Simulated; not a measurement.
# W2Al2B2, r2SCAN: a self-consistent calculation at fixed positions

Program: an electronic-structure code (development build), plane waves with its own PAW datasets. The cell is strained, with displaced atoms. It was generated, and needn't be a real material.

## Input

Lengths are in Å, energies in eV and positions fractional. Keys for the starting density, mixing and convergence are left out.

```yaml
crystal:
  lattice:
    - [3.269196, -0.005991, 0.019435]
    - [1.647609, -7.123637, -0.029036]
    - [-0.01883, -0.017289, -3.168428]
  atoms:
    - { symbol: W, position: [0.893174, 0.188886, 0.735346] }
    - { symbol: W, position: [0.073995, 0.817908, 0.259999] }
    - { symbol: Al, position: [0.307118, 0.403522, 0.250934] }
    - { symbol: Al, position: [0.696963, 0.605009, 0.774353] }
    - { symbol: B, position: [0.450168, 0.071688, 0.26875] }
    - { symbol: B, position: [0.549105, 0.930955, 0.737976] }
kpoints:
  mp_grid: { grid: [6, 3, 6], shift: [0.0, 0.0, 0.5] }
magnetization:
  spin_polarized: false
scf:
  occupations: { method: fermi_dirac }
  lower_state_search: "off"
hamiltonian:
  pseudopotentials: { kind: paw }
  xc: r2scan
basis:
  ecutwfc: 500
```

## Result

- Free energy: -22190.0602 eV per cell, -3698.3434 eV per atom (its zero depends on the PAW datasets)
- Energy extrapolated to zero smearing: -22190.0400 eV per cell
- Valence electrons: 40
- k-points at the start of the run: 54
- Spin: not polarised

Electrons near each atom are the smooth valence density's integral over a sphere (radii in Å: W 1.40, Al 1.40, B 1.15). The spheres may overlap, only waves up to 11 Å⁻¹ are summed, and the values aren't ionic charges.

| Atom | Electrons |
|---|---|
| W 1 | 12.58 |
| W 2 | 12.61 |
| Al 3 | 2.47 |
| Al 4 | 2.49 |
| B 5 | 3.14 |
| B 6 | 3.16 |

Long-wave Fourier components of the smooth valence density, as its integral over the cell times exp(-iG·r), in electrons:

| h k l | d, Å | Re | Im |
|---|---|---|---|
| 0 1 0 | 7.120 | 10.7 | -0.15 |
| 0 2 0 | 3.560 | -9.36 | 0.45 |
| 1 1 0 | 3.189 | 9.65 | 1.13 |
| 1 0 0 | 3.183 | 9.90 | 1.40 |
| 0 0 1 | 3.168 | -1.44 | -0.02 |
| 0 1 1 | 2.906 | 10.6 | 0.04 |
| 0 1 -1 | 2.883 | -12.0 | 0.53 |
| 1 2 0 | 2.697 | -3.98 | -0.17 |
| 1 -1 0 | 2.688 | -3.26 | -0.29 |
| 0 2 1 | 2.380 | 6.86 | -0.20 |
| 0 3 0 | 2.373 | -9.34 | 0.62 |
| 0 2 -1 | 2.354 | -5.81 | 0.40 |
| 1 0 -1 | 2.262 | 5.21 | 0.43 |
| 1 1 -1 | 2.258 | -6.07 | -0.41 |

This state isn't known to be the ground state.
